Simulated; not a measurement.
# FeSi15C16, PBE: a self-consistent calculation at fixed positions

Program: an electronic-structure code (development build), plane waves with its own PAW datasets. The cell is a crystal's, with a point defect. It was generated, and needn't be a real material.

## Input

Lengths are in Å, energies in eV and positions fractional. Keys for the starting density, mixing and convergence are left out.

```yaml
crystal:
  lattice:
    - [-4.36689861, 4.36689861, 4.36689861]
    - [4.36689861, -4.36689861, 4.36689861]
    - [4.36689861, 4.36689861, -4.36689861]
  atoms:
    - { symbol: Fe, position: [0.0, 0.0, 0.0], spin: 4.0 }
    - { symbol: Si, position: [0.0, 0.25, 0.75] }
    - { symbol: Si, position: [0.0, 0.5, 0.5] }
    - { symbol: Si, position: [0.0, 0.75, 0.25] }
    - { symbol: Si, position: [0.25, 0.0, 0.75] }
    - { symbol: Si, position: [0.25, 0.25, 0.5] }
    - { symbol: Si, position: [0.25, 0.5, 0.25] }
    - { symbol: Si, position: [0.25, 0.75, 0.0] }
    - { symbol: Si, position: [0.5, 0.0, 0.5] }
    - { symbol: Si, position: [0.5, 0.25, 0.25] }
    - { symbol: Si, position: [0.5, 0.5, 0.0] }
    - { symbol: Si, position: [0.5, 0.75, 0.75] }
    - { symbol: Si, position: [0.75, 0.0, 0.25] }
    - { symbol: Si, position: [0.75, 0.25, 0.0] }
    - { symbol: Si, position: [0.75, 0.5, 0.75] }
    - { symbol: Si, position: [0.75, 0.75, 0.5] }
    - { symbol: C, position: [0.25, 0.25, 0.25] }
    - { symbol: C, position: [0.25, 0.5, 0.0] }
    - { symbol: C, position: [0.25, 0.75, 0.75] }
    - { symbol: C, position: [0.25, 0.0, 0.5] }
    - { symbol: C, position: [0.5, 0.25, 0.0] }
    - { symbol: C, position: [0.5, 0.5, 0.75] }
    - { symbol: C, position: [0.5, 0.75, 0.5] }
    - { symbol: C, position: [0.5, 0.0, 0.25] }
    - { symbol: C, position: [0.75, 0.25, 0.75] }
    - { symbol: C, position: [0.75, 0.5, 0.5] }
    - { symbol: C, position: [0.75, 0.75, 0.25] }
    - { symbol: C, position: [0.75, 0.0, 0.0] }
    - { symbol: C, position: [0.0, 0.25, 0.5] }
    - { symbol: C, position: [0.0, 0.5, 0.25] }
    - { symbol: C, position: [0.0, 0.75, 0.0] }
    - { symbol: C, position: [0.0, 0.0, 0.75] }
kpoints:
  mp_grid: { grid: [3, 3, 3], shift: [0.5, 0.5, 0.5] }
magnetization:
  spin_polarized: true
scf:
  occupations: { method: gaussian, width: 0.0161 }
hamiltonian:
  pseudopotentials: { kind: paw }
  xc: pbe
basis:
  ecutwfc: 420
total_charge: -2
```

## Result

- Free energy: -18013.2876 eV per cell, -562.9152 eV per atom (its zero depends on the PAW datasets)
- Energy extrapolated to zero smearing: -18013.2869 eV per cell
- Valence electrons: 142
- k-points at the start of the run: 4
- Spin: collinear
- Total spin moment of the cell: about 0.7 μB

Electrons near each atom are the smooth valence density's integral over a sphere (radii in Å: Fe 1.40, Si 1.40, C 1.06). The spheres may overlap, only waves up to 11 Å⁻¹ are summed, and the values aren't ionic charges. The spin moments are the program's own, from other spheres that don't overlap.

| Atom | Electrons | Spin moment, μB |
|---|---|---|
| Fe 1 | 16.83 | 0.41 |
| Si 2 | 4.56 | 0.00 |
| Si 3 | 4.56 | 0.00 |
| Si 4 | 4.56 | 0.00 |
| Si 5 | 4.56 | 0.00 |
| Si 6 | 4.56 | 0.00 |
| Si 7 | 4.56 | 0.00 |
| Si 8 | 4.56 | 0.00 |
| Si 9 | 4.56 | 0.00 |
| Si 10 | 4.56 | 0.00 |
| Si 11 | 4.56 | 0.00 |
| Si 12 | 4.56 | 0.00 |
| Si 13 | 4.56 | 0.00 |
| Si 14 | 4.56 | 0.00 |
| Si 15 | 4.56 | 0.00 |
| Si 16 | 4.56 | 0.00 |
| C 17 | 4.22 | 0.00 |
| C 18 | 4.27 | 0.00 |
| C 19 | 4.27 | 0.00 |
| C 20 | 4.27 | 0.00 |
| C 21 | 4.27 | 0.00 |
| C 22 | 4.27 | 0.00 |
| C 23 | 4.27 | 0.00 |
| C 24 | 4.27 | 0.00 |
| C 25 | 4.27 | 0.00 |
| C 26 | 4.27 | 0.00 |
| C 27 | 4.27 | 0.00 |
| C 28 | 4.22 | 0.00 |
| C 29 | 4.27 | 0.00 |
| C 30 | 4.27 | 0.00 |
| C 31 | 4.22 | 0.00 |
| C 32 | 4.22 | 0.00 |

Long-wave Fourier components of the smooth valence density, as its integral over the cell times exp(-iG·r), in electrons:

| h k l | d, Å | Re | Im |
|---|---|---|---|
| 0 0 1 | 6.176 | 11.8 | 0.00 |
| 0 1 0 | 6.176 | 11.8 | 0.00 |
| 0 1 -1 | 6.176 | 11.8 | 0.00 |
| 1 0 0 | 6.176 | 11.8 | 0.00 |
| 1 0 -1 | 6.176 | 11.8 | 0.00 |
| 1 -1 0 | 6.176 | 11.8 | 0.00 |
| 1 1 -1 | 4.367 | 11.3 | 0.00 |
| 1 -1 1 | 4.367 | 11.3 | 0.00 |
| 1 -1 -1 | 4.367 | 11.3 | 0.00 |
| 0 2 -1 | 3.566 | 10.9 | -0.03 |
| 1 1 0 | 3.566 | 10.9 | 0.03 |
| 1 1 -2 | 3.566 | 10.9 | 0.03 |
| 2 0 -1 | 3.566 | 10.9 | -0.03 |
| 0 1 1 | 3.566 | 10.9 | 0.03 |

This state isn't known to be the ground state.
